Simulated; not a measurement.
# Re2O12Sr4Zn2, r2SCAN: a self-consistent calculation at fixed positions

Program: an electronic-structure code (development build), plane waves with its own PAW datasets. The cell is strained, with displaced atoms. It was generated, and needn't be a real material.

## Input

Lengths are in Å, energies in eV and positions fractional. Keys for the starting density, mixing and convergence are left out.

```yaml
crystal:
  lattice:
    - [-2.603315, 2.783002, 3.937896]
    - [5.460361, 0.10592, 0.103002]
    - [2.815155, 8.319885, -3.769981]
  atoms:
    - { symbol: Re, position: [0.255589, 0.502068, 0.246456] }
    - { symbol: Re, position: [0.752018, 0.505423, 0.748572] }
    - { symbol: O, position: [0.382155, 0.257062, 0.869713] }
    - { symbol: O, position: [0.895004, 0.259719, 0.371473] }
    - { symbol: O, position: [0.111881, 0.737553, 0.627492] }
    - { symbol: O, position: [0.612281, 0.737082, 0.124972] }
    - { symbol: O, position: [0.107184, 0.294926, 0.110694] }
    - { symbol: O, position: [0.615024, 0.301351, 0.612463] }
    - { symbol: O, position: [0.149536, 0.785291, 0.141926] }
    - { symbol: O, position: [0.648488, 0.780333, 0.644153] }
    - { symbol: O, position: [0.387982, 0.709552, 0.383739] }
    - { symbol: O, position: [0.889324, 0.711623, 0.887868] }
    - { symbol: O, position: [0.35216, 0.216491, 0.350581] }
    - { symbol: O, position: [0.863692, 0.22961, 0.851037] }
    - { symbol: Sr, position: [0.124854, 0.245545, 0.625781] }
    - { symbol: Sr, position: [0.620018, 0.247026, 0.123994] }
    - { symbol: Sr, position: [0.368351, 0.749294, 0.872773] }
    - { symbol: Sr, position: [0.872561, 0.735792, 0.378934] }
    - { symbol: Zn, position: [0.997509, 0.999318, 0.998499] }
    - { symbol: Zn, position: [0.504688, 0.000621, 0.499775] }
kpoints:
  mp_grid: { grid: [4, 4, 2], shift: [0.5, 0.0, 0.5] }
magnetization:
  spin_polarized: false
scf:
  occupations: { method: fermi_dirac }
  lower_state_search: "off"
hamiltonian:
  pseudopotentials: { kind: paw }
  xc: r2scan
basis:
  ecutwfc: 500
```

## Result

- Free energy: -49472.6847 eV per cell, -2473.6342 eV per atom (its zero depends on the PAW datasets)
- Energy extrapolated to zero smearing: -49472.5090 eV per cell
- Valence electrons: 166
- k-points at the start of the run: 16
- Spin: not polarised

Electrons near each atom are the smooth valence density's integral over a sphere (radii in Å: Re 1.40, O 0.95, Sr 1.40, Zn 1.40). The spheres may overlap, only waves up to 11 Å⁻¹ are summed, and the values aren't ionic charges.

| Atom | Electrons |
|---|---|
| Re 1 | 14.83 |
| Re 2 | 14.86 |
| O 3 | 5.78 |
| O 4 | 5.79 |
| O 5 | 5.80 |
| O 6 | 5.80 |
| O 7 | 5.78 |
| O 8 | 5.80 |
| O 9 | 5.81 |
| O 10 | 5.84 |
| O 11 | 5.78 |
| O 12 | 5.78 |
| O 13 | 5.82 |
| O 14 | 5.82 |
| Sr 15 | 8.06 |
| Sr 16 | 8.06 |
| Sr 17 | 8.06 |
| Sr 18 | 8.06 |
| Zn 19 | 12.02 |
| Zn 20 | 11.86 |

Long-wave Fourier components of the smooth valence density, as its integral over the cell times exp(-iG·r), in electrons:

| h k l | d, Å | Re | Im |
|---|---|---|---|
| 0 0 1 | 8.952 | 0.27 | 0.49 |
| 1 0 0 | 4.807 | 0.55 | -0.26 |
| 1 0 1 | 4.601 | -5.50 | 0.18 |
| 1 -1 0 | 4.588 | 0.42 | -0.27 |
| 0 1 0 | 4.566 | -5.62 | 0.54 |
| 0 0 2 | 4.476 | -4.83 | -0.62 |
| 1 -1 -1 | 4.411 | -4.43 | -0.14 |
| 0 1 2 | 3.964 | 33.4 | 0.91 |
| 1 0 -1 | 3.944 | 35.5 | -2.40 |
| 1 -1 1 | 3.818 | 33.3 | 0.87 |
| 1 0 2 | 3.624 | 1.16 | 1.88 |
| 0 1 -1 | 3.590 | 0.53 | -0.01 |
| 1 -1 -2 | 3.531 | -0.28 | 0.25 |
| 0 1 3 | 3.030 | 0.41 | 0.44 |

This state isn't known to be the ground state.
